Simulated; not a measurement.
# Ta6S18Ag6, r2SCAN: a self-consistent calculation at fixed positions

Program: an electronic-structure code (development build), plane waves with its own PAW datasets. The cell is a slab in vacuum. It was generated, and needn't be a real material.

## Input

Lengths are in Å, energies in eV and positions fractional. Keys for the starting density, mixing and convergence are left out.

```yaml
crystal:
  lattice:
    - [7.863818, 0.0, 0.0]
    - [-0.038732, -7.22265, 0.0]
    - [0.0, 0.0, 19.530244]
  atoms:
    - { symbol: Ta, position: [0.748838, 0.508693, 0.07692] }
    - { symbol: Ta, position: [0.750619, 0.615952, 0.244726] }
    - { symbol: Ta, position: [0.763353, 0.708547, 0.417661] }
    - { symbol: Ta, position: [0.257668, 0.616764, 0.156435] }
    - { symbol: Ta, position: [0.254678, 0.704788, 0.328022] }
    - { symbol: Ta, position: [0.266335, 0.797712, 0.495412] }
    - { symbol: S, position: [0.75309, 0.222949, 0.012462] }
    - { symbol: S, position: [0.753301, 0.315358, 0.183255] }
    - { symbol: S, position: [0.75604, 0.399832, 0.350407] }
    - { symbol: S, position: [0.254723, 0.814317, 0.049585] }
    - { symbol: S, position: [0.247862, 0.903354, 0.216082] }
    - { symbol: S, position: [0.25929, 0.001007, 0.388778] }
    - { symbol: Ag, position: [0.495785, 0.020346, 0.031516] }
    - { symbol: Ag, position: [0.509964, 0.107872, 0.198599] }
    - { symbol: Ag, position: [0.507074, 0.201319, 0.367964] }
    - { symbol: Ag, position: [0.99765, 0.009556, 0.032929] }
    - { symbol: Ag, position: [0.997683, 0.10364, 0.200442] }
    - { symbol: Ag, position: [0.008836, 0.201879, 0.369363] }
    - { symbol: S, position: [0.586828, 0.734645, 0.145031] }
    - { symbol: S, position: [0.576122, 0.837155, 0.31359] }
    - { symbol: S, position: [0.585355, 0.913123, 0.480668] }
    - { symbol: S, position: [0.079386, 0.391778, 0.086741] }
    - { symbol: S, position: [0.082903, 0.483652, 0.252876] }
    - { symbol: S, position: [0.074025, 0.578076, 0.425445] }
    - { symbol: S, position: [0.429494, 0.390302, 0.087089] }
    - { symbol: S, position: [0.433491, 0.488061, 0.254909] }
    - { symbol: S, position: [0.430401, 0.571995, 0.426259] }
    - { symbol: S, position: [0.929942, 0.729584, 0.142719] }
    - { symbol: S, position: [0.929223, 0.823809, 0.312973] }
    - { symbol: S, position: [0.930964, 0.924161, 0.480076] }
kpoints:
  mp_grid: { grid: [3, 3, 1], shift: [0.5, 0.5, 0.0] }
magnetization:
  spin_polarized: false
scf:
  occupations: { method: fermi_dirac }
  lower_state_search: "off"
hamiltonian:
  pseudopotentials: { kind: paw }
  xc: r2scan
basis:
  ecutwfc: 500
```

## Result

- Free energy: -121606.9393 eV per cell, -4053.5646 eV per atom (its zero depends on the PAW datasets)
- Energy extrapolated to zero smearing: -121606.7896 eV per cell
- Valence electrons: 300
- k-points at the start of the run: 5
- Spin: not polarised

Electrons near each atom are the smooth valence density's integral over a sphere (radii in Å: Ta 1.40, S 1.32, Ag 1.40). The spheres may overlap, only waves up to 11 Å⁻¹ are summed, and the values aren't ionic charges.

| Atom | Electrons |
|---|---|
| Ta 1 | 11.04 |
| Ta 2 | 11.19 |
| Ta 3 | 11.10 |
| Ta 4 | 11.18 |
| Ta 5 | 11.11 |
| Ta 6 | 10.91 |
| S 7 | 5.36 |
| S 8 | 5.49 |
| S 9 | 5.46 |
| S 10 | 5.35 |
| S 11 | 5.52 |
| S 12 | 5.50 |
| Ag 13 | 17.97 |
| Ag 14 | 17.97 |
| Ag 15 | 18.01 |
| Ag 16 | 17.95 |
| Ag 17 | 17.98 |
| Ag 18 | 17.98 |
| S 19 | 5.47 |
| S 20 | 5.38 |
| S 21 | 5.35 |
| S 22 | 5.24 |
| S 23 | 5.40 |
| S 24 | 5.40 |
| S 25 | 5.28 |
| S 26 | 5.43 |
| S 27 | 5.38 |
| S 28 | 5.42 |
| S 29 | 5.44 |
| S 30 | 5.32 |

Long-wave Fourier components of the smooth valence density, as its integral over the cell times exp(-iG·r), in electrons:

| h k l | d, Å | Re | Im |
|---|---|---|---|
| 0 0 1 | 19.530 | 9.58 | -185 |
| 0 0 2 | 9.765 | 4.50 | -0.59 |
| 1 0 0 | 7.864 | -0.93 | 1.47 |
| 1 0 1 | 7.295 | 2.09 | 9.59 |
| 1 0 -1 | 7.295 | -2.30 | 9.34 |
| 0 1 0 | 7.223 | 33.8 | 5.86 |
| 0 1 1 | 6.774 | 8.06 | -24.7 |
| 0 1 -1 | 6.774 | 17.5 | -13.6 |
| 0 0 3 | 6.510 | 13.2 | -53.7 |
| 1 0 2 | 6.125 | 0.38 | -0.53 |
| 1 0 -2 | 6.125 | -1.08 | -1.90 |
| 0 1 2 | 5.807 | 29.0 | 11.7 |
| 0 1 -2 | 5.807 | 21.4 | 15.5 |
| 1 -1 0 | 5.334 | -16.7 | -11.2 |

This state isn't known to be the ground state.
